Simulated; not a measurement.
# MgCl2F2H4, PBE: a self-consistent calculation at fixed positions

Program: an electronic-structure code (development build), plane waves with its own PAW datasets. The cell is a known structure type with other elements put in, at an estimated volume. It was generated, and needn't be a real material.

## Input

Lengths are in Å, energies in eV and positions fractional. Keys for the starting density, mixing and convergence are left out.

```yaml
crystal:
  lattice:
    - [3.821671, 4.422153, 0.0]
    - [3.821671, -4.422153, 0.0]
    - [0.587841, 0.0, -3.728335]
  atoms:
    - { symbol: Mg, position: [0.0, 0.0, 0.0] }
    - { symbol: Cl, position: [0.2441, 0.2441, 0.4297] }
    - { symbol: Cl, position: [0.7559, 0.7559, 0.5703] }
    - { symbol: F, position: [0.2363, 0.7637, 0.0] }
    - { symbol: F, position: [0.7637, 0.2363, 0.0] }
    - { symbol: H, position: [0.390414, 0.770499, 0.852232] }
    - { symbol: H, position: [0.229501, 0.609586, 0.147768] }
    - { symbol: H, position: [0.609586, 0.229501, 0.147768] }
    - { symbol: H, position: [0.770499, 0.390414, 0.852232] }
kpoints:
  mp_grid: { grid: [3, 3, 5], shift: [0.5, 0.5, 0.0] }
magnetization:
  spin_polarized: false
scf:
  occupations: { method: fermi_dirac }
  lower_state_search: "off"
hamiltonian:
  pseudopotentials: { kind: paw }
  xc: pbe
basis:
  ecutwfc: 420
```

## Result

- Free energy: -5759.5943 eV per cell, -639.9549 eV per atom (its zero depends on the PAW datasets)
- Energy extrapolated to zero smearing: -5759.5407 eV per cell
- Valence electrons: 42
- k-points at the start of the run: 16
- Spin: not polarised

Electrons near each atom are the smooth valence density's integral over a sphere (radii in Å: Mg 1.40, Cl 1.28, F 0.96, H 0.66). The spheres may overlap, only waves up to 11 Å⁻¹ are summed, and the values aren't ionic charges.

| Atom | Electrons |
|---|---|
| Mg 1 | 8.99 |
| Cl 2 | 6.20 |
| Cl 3 | 6.20 |
| F 4 | 6.92 |
| F 5 | 6.92 |
| H 6 | 0.91 |
| H 7 | 0.91 |
| H 8 | 0.91 |
| H 9 | 0.91 |

Long-wave Fourier components of the smooth valence density, as its integral over the cell times exp(-iG·r), in electrons:

| h k l | d, Å | Re | Im |
|---|---|---|---|
| 0 1 0 | 5.742 | 9.18 | 0.00 |
| 1 0 0 | 5.742 | 9.18 | 0.00 |
| 1 -1 0 | 4.422 | 4.39 | 0.00 |
| 1 1 0 | 3.775 | 11.5 | 0.00 |
| 0 0 1 | 3.728 | 12.5 | 0.00 |
| 0 1 1 | 3.311 | 3.82 | 0.00 |
| 1 0 1 | 3.311 | 3.82 | 0.00 |
| 0 1 -1 | 2.970 | 10.5 | 0.00 |
| 1 0 -1 | 2.970 | 10.5 | 0.00 |
| 1 1 1 | 2.887 | 24.9 | 0.00 |
| 0 2 0 | 2.871 | -10.6 | 0.00 |
| 2 0 0 | 2.871 | -10.6 | 0.00 |
| 1 -1 1 | 2.850 | -9.96 | 0.00 |
| 1 -1 -1 | 2.850 | -9.96 | 0.00 |

This state isn't known to be the ground state.
